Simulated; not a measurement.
# SmO6MoBa2, PBE: a self-consistent calculation at fixed positions

Program: an electronic-structure code (development build), plane waves with its own PAW datasets. The cell is disordered. It was generated, and needn't be a real material.

## Input

Lengths are in Å, energies in eV and positions fractional. Keys for the starting density, mixing and convergence are left out.

```yaml
crystal:
  lattice:
    - [5.446421, -0.159488, 0.52184]
    - [-0.600421, 5.710396, 0.691942]
    - [-0.286049, -1.146048, 5.117236]
  atoms:
    - { symbol: Sm, position: [0.959499, 0.811841, 0.777673] }
    - { symbol: O, position: [0.598064, 0.511131, 0.70399] }
    - { symbol: O, position: [0.871183, 0.975928, 0.221758] }
    - { symbol: Mo, position: [0.303083, 0.224098, 0.05683] }
    - { symbol: Ba, position: [0.826238, 0.447811, 0.226125] }
    - { symbol: Ba, position: [0.494261, 0.016493, 0.527896] }
    - { symbol: O, position: [0.076546, 0.148684, 0.410002] }
    - { symbol: O, position: [0.098289, 0.835571, 0.315057] }
    - { symbol: O, position: [0.257401, 0.695943, 0.074355] }
    - { symbol: O, position: [0.390677, 0.511734, 0.473387] }
kpoints:
  mp_grid: { grid: [4, 3, 4], shift: [0.5, 0.0, 0.5] }
magnetization:
  spin_polarized: false
scf:
  occupations: { method: fermi_dirac }
  lower_state_search: "off"
hamiltonian:
  pseudopotentials: { kind: paw }
  xc: pbe
basis:
  ecutwfc: 420
```

## Result

- Free energy: -28486.5985 eV per cell, -2848.6598 eV per atom (its zero depends on the PAW datasets)
- Energy extrapolated to zero smearing: -28486.1238 eV per cell
- Valence electrons: 86
- k-points at the start of the run: 24
- Spin: not polarised

Electrons near each atom are the smooth valence density's integral over a sphere (radii in Å: Sm 1.40, O 0.95, Mo 1.40, Ba 1.40). The spheres may overlap, only waves up to 11 Å⁻¹ are summed, and the values aren't ionic charges.

| Atom | Electrons |
|---|---|
| Sm 1 | 13.77 |
| O 2 | 5.48 |
| O 3 | 5.57 |
| Mo 4 | 12.38 |
| Ba 5 | 7.52 |
| Ba 6 | 7.52 |
| O 7 | 5.55 |
| O 8 | 5.58 |
| O 9 | 5.45 |
| O 10 | 5.42 |

Long-wave Fourier components of the smooth valence density, as its integral over the cell times exp(-iG·r), in electrons:

| h k l | d, Å | Re | Im |
|---|---|---|---|
| 0 1 0 | 5.719 | 5.77 | 4.60 |
| 1 0 0 | 5.431 | 8.88 | -9.34 |
| 0 0 1 | 5.226 | -0.68 | -8.44 |
| 1 -1 0 | 4.191 | 17.7 | -15.2 |
| 0 1 -1 | 4.040 | 9.26 | 1.30 |
| 1 0 1 | 3.832 | -2.95 | -9.85 |
| 1 1 0 | 3.726 | 7.25 | 9.60 |
| 1 0 -1 | 3.703 | 11.0 | -1.04 |
| 0 1 1 | 3.698 | -10.7 | -4.17 |
| 1 -1 1 | 3.425 | 7.54 | -0.13 |
| 1 -1 -1 | 3.133 | -6.58 | -9.67 |
| 1 1 -1 | 3.084 | -1.09 | 6.99 |
| 1 1 1 | 2.986 | -10.6 | 3.15 |
| 0 2 0 | 2.859 | -1.65 | 1.59 |

This state isn't known to be the ground state.
